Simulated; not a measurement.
# Cr2O6K2, r2SCAN +U: a self-consistent calculation at fixed positions

Program: an electronic-structure code (development build), plane waves with its own PAW datasets. The cell is a known structure type with other elements put in, at an estimated volume. It was generated, and needn't be a real material.

## Input

Lengths are in Å, energies in eV and positions fractional. Keys for the starting density, mixing and convergence are left out.

```yaml
crystal:
  lattice:
    - [0.0, 3.76010847, 3.76010847]
    - [3.76010847, 0.0, 3.76010847]
    - [3.76010847, 3.76010847, 0.0]
  atoms:
    - { symbol: Cr, position: [0.0, 0.0, 0.0], spin: 0.7 }
    - { symbol: Cr, position: [0.5, 0.5, 0.5], spin: -0.7 }
    - { symbol: O, position: [0.75, 0.25, 0.25] }
    - { symbol: O, position: [0.25, 0.75, 0.75] }
    - { symbol: O, position: [0.25, 0.75, 0.25] }
    - { symbol: O, position: [0.75, 0.25, 0.75] }
    - { symbol: O, position: [0.25, 0.25, 0.75] }
    - { symbol: O, position: [0.75, 0.75, 0.25] }
    - { symbol: K, position: [0.25, 0.25, 0.25] }
    - { symbol: K, position: [0.75, 0.75, 0.75] }
  symmetry: { detect: false, time_reversal: true }
kpoints:
  mp_grid: { grid: [4, 4, 4], shift: [0.0, 0.0, 0.0] }
magnetization:
  spin_polarized: true
scf:
  occupations: { method: fermi_dirac }
hamiltonian:
  pseudopotentials: { kind: paw }
  xc: r2scan
  hubbard:
    projectors: all-electron-ortho-atomic
    sites: [{ species: Cr, l: d, u_eff: 4.98 }]
basis:
  ecutwfc: 500
```

## Result

- Free energy: -13254.9625 eV per cell, -1325.4962 eV per atom (its zero depends on the PAW datasets)
- Energy extrapolated to zero smearing: -13254.8475 eV per cell
- Valence electrons: 82
- k-points at the start of the run: 36
- Spin: collinear
- Total spin moment of the cell: about -2.0 μB

Electrons near each atom are the smooth valence density's integral over a sphere (radii in Å: Cr 1.40, O 0.95, K 1.40). The spheres may overlap, only waves up to 11 Å⁻¹ are summed, and the values aren't ionic charges. The spin moments are the program's own, from other spheres that don't overlap.

| Atom | Electrons | Spin moment, μB |
|---|---|---|
| Cr 1 | 14.89 | -1.99 |
| Cr 2 | 14.89 | -1.99 |
| O 3 | 5.70 | 0.43 |
| O 4 | 5.70 | 0.43 |
| O 5 | 5.70 | 0.43 |
| O 6 | 5.70 | 0.43 |
| O 7 | 5.70 | 0.43 |
| O 8 | 5.70 | 0.43 |
| K 9 | 8.02 | 0.01 |
| K 10 | 8.02 | 0.01 |

Long-wave Fourier components of the smooth valence density, as its integral over the cell times exp(-iG·r), in electrons:

| h k l | d, Å | Re | Im |
|---|---|---|---|
| 0 1 1 | 3.760 | 18.6 | 0.00 |
| 1 0 1 | 3.760 | 18.6 | 0.00 |
| 1 1 0 | 3.760 | 18.6 | 0.00 |
| 0 1 -1 | 2.659 | 17.6 | 0.00 |
| 1 0 -1 | 2.659 | 17.6 | 0.00 |
| 1 1 2 | 2.659 | 17.6 | 0.00 |
| 1 2 1 | 2.659 | 17.6 | 0.00 |
| 1 -1 0 | 2.659 | 17.6 | 0.00 |
| 2 1 1 | 2.659 | 17.6 | 0.00 |
| 0 0 2 | 2.171 | -12.7 | 0.00 |
| 0 2 0 | 2.171 | -12.7 | 0.00 |
| 2 0 0 | 2.171 | -12.7 | 0.00 |
| 2 2 2 | 2.171 | -12.7 | 0.00 |
| 0 2 2 | 1.880 | 33.9 | 0.00 |

This state isn't known to be the ground state.
